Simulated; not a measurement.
# YBaFe2O5, PBE: a self-consistent calculation at fixed positions

Program: an electronic-structure code (development build), plane waves with its own PAW datasets. The cell is strained, with displaced atoms. It was generated, and needn't be a real material.

## Input

Lengths are in Å, energies in eV and positions fractional. Keys for the starting density, mixing and convergence are left out.

```yaml
crystal:
  lattice:
    - [3.981062, 0.014446, -0.001832]
    - [0.014373, 3.847846, 0.020845]
    - [-0.003524, 0.040296, 7.580466]
  atoms:
    - { symbol: "Y", position: [0.019729, 0.983181, 0.486256] }
    - { symbol: Ba, position: [0.968444, 0.05111, 0.004623] }
    - { symbol: Fe, position: [0.462199, 0.455788, 0.258662] }
    - { symbol: Fe, position: [0.532214, 0.536418, 0.706221] }
    - { symbol: O, position: [0.544773, 0.539811, 0.990051] }
    - { symbol: O, position: [0.497656, 0.992275, 0.33167] }
    - { symbol: O, position: [0.559326, 0.98599, 0.670178] }
    - { symbol: O, position: [0.023887, 0.449661, 0.293953] }
    - { symbol: O, position: [0.012182, 0.558976, 0.67117] }
kpoints:
  mp_grid: { grid: [5, 5, 3], shift: [0.5, 0.0, 0.0] }
magnetization:
  spin_polarized: false
scf:
  occupations: { method: fermi_dirac, width: 0.0303 }
  lower_state_search: "off"
hamiltonian:
  pseudopotentials: { kind: paw }
  xc: pbe
basis:
  ecutwfc: 420
```

## Result

- Free energy: -21600.4396 eV per cell, -2400.0488 eV per atom (its zero depends on the PAW datasets)
- Energy extrapolated to zero smearing: -21600.4191 eV per cell
- Valence electrons: 83
- k-points at the start of the run: 38
- Spin: not polarised

Electrons near each atom are the smooth valence density's integral over a sphere (radii in Å: Y 1.40, Ba 1.40, Fe 1.40, O 0.95). The spheres may overlap, only waves up to 11 Å⁻¹ are summed, and the values aren't ionic charges.

| Atom | Electrons |
|---|---|
| Y 1 | 9.09 |
| Ba 2 | 7.44 |
| Fe 3 | 16.39 |
| Fe 4 | 16.30 |
| O 5 | 5.60 |
| O 6 | 5.70 |
| O 7 | 5.72 |
| O 8 | 5.73 |
| O 9 | 5.69 |

Long-wave Fourier components of the smooth valence density, as the integral over the cell of the density times exp(-iG·r), in electrons:

| h k l | d, Å | Re | Im |
|---|---|---|---|
| 0 0 1 | 7.580 | -10.3 | -1.67 |
| 1 0 0 | 3.981 | -17.9 | 1.81 |
| 0 1 0 | 3.848 | -17.7 | 0.74 |
| 0 0 2 | 3.790 | -19.2 | -5.28 |
| 1 0 -1 | 3.526 | 5.79 | 2.73 |
| 1 0 1 | 3.523 | -9.03 | 1.38 |
| 0 1 1 | 3.446 | -13.4 | -2.32 |
| 0 1 -1 | 3.416 | 5.16 | -1.92 |
| 1 1 0 | 2.777 | 14.3 | 0.30 |
| 1 -1 0 | 2.756 | 17.1 | 2.79 |
| 1 0 -2 | 2.746 | 18.4 | -1.10 |
| 1 0 2 | 2.744 | 24.0 | 4.63 |
| 0 1 2 | 2.715 | 26.8 | 7.21 |
| 0 1 -2 | 2.686 | 19.8 | -4.20 |

This state isn't known to be the ground state. Spin polarisation was switched off, and a magnetic state may lie much lower.
